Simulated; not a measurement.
# Ag2Bi4, r2SCAN: a self-consistent calculation at fixed positions

Program: an electronic-structure code (development build), plane waves with its own PAW datasets. The cell is a known structure type with other elements put in, at an estimated volume, with no exact symmetry. It was generated, and needn't be a real material.

## Input

Lengths are in Å, energies in eV and positions fractional. Keys for the starting density, mixing and convergence are left out.

```yaml
crystal:
  lattice:
    - [4.4881884, 0.004947, -0.00426062]
    - [2.23436826, -8.80044281, -0.00175936]
    - [0.00422125, 0.00018674, -4.46242584]
  atoms:
    - { symbol: Ag, position: [0.064093, 0.77717, 0.750498] }
    - { symbol: Ag, position: [0.888219, 0.218887, 0.248734] }
    - { symbol: Bi, position: [0.752925, 0.505295, 0.762529] }
    - { symbol: Bi, position: [0.24613, 0.5274, 0.237195] }
    - { symbol: Bi, position: [0.426462, 0.126599, 0.735167] }
    - { symbol: Bi, position: [0.570768, 0.897878, 0.238674] }
kpoints:
  mp_grid: { grid: [4, 2, 4], shift: [0.0, 0.5, 0.5] }
magnetization:
  spin_polarized: false
scf:
  occupations: { method: fermi_dirac }
  lower_state_search: "off"
hamiltonian:
  pseudopotentials: { kind: paw }
  xc: r2scan
basis:
  ecutwfc: 500
```

## Result

- Free energy: -64850.1140 eV per cell, -10808.3523 eV per atom (its zero depends on the PAW datasets)
- Energy extrapolated to zero smearing: -64850.0536 eV per cell
- Valence electrons: 98
- k-points at the start of the run: 16
- Spin: not polarised

Electrons near each atom are the smooth valence density's integral over a sphere (radii in Å: Ag 1.40, Bi 1.40). The spheres may overlap, only waves up to 11 Å⁻¹ are summed, and the values aren't ionic charges.

| Atom | Electrons |
|---|---|
| Ag 1 | 17.92 |
| Ag 2 | 17.88 |
| Bi 3 | 12.81 |
| Bi 4 | 12.81 |
| Bi 5 | 12.79 |
| Bi 6 | 12.79 |

Long-wave Fourier components of the smooth valence density, as its integral over the cell times exp(-iG·r), in electrons:

| h k l | d, Å | Re | Im |
|---|---|---|---|
| 0 1 0 | 8.803 | -0.06 | 1.29 |
| 0 0 1 | 4.462 | 1.68 | -0.01 |
| 0 2 0 | 4.402 | -5.22 | -5.54 |
| 1 0 0 | 4.351 | 7.22 | 3.78 |
| 1 1 0 | 4.347 | 0.87 | 4.65 |
| 0 1 -1 | 3.980 | 12.9 | 2.76 |
| 0 1 1 | 3.980 | -16.3 | -0.34 |
| 1 -1 0 | 3.569 | -19.0 | -2.19 |
| 1 2 0 | 3.561 | -29.1 | -1.07 |
| 0 2 -1 | 3.134 | -3.24 | 3.32 |
| 0 2 1 | 3.134 | 5.89 | -1.22 |
| 1 0 1 | 3.118 | 4.57 | 2.68 |
| 1 1 1 | 3.116 | -6.72 | -4.84 |
| 1 0 -1 | 3.112 | -3.97 | -1.44 |

This state isn't known to be the ground state.
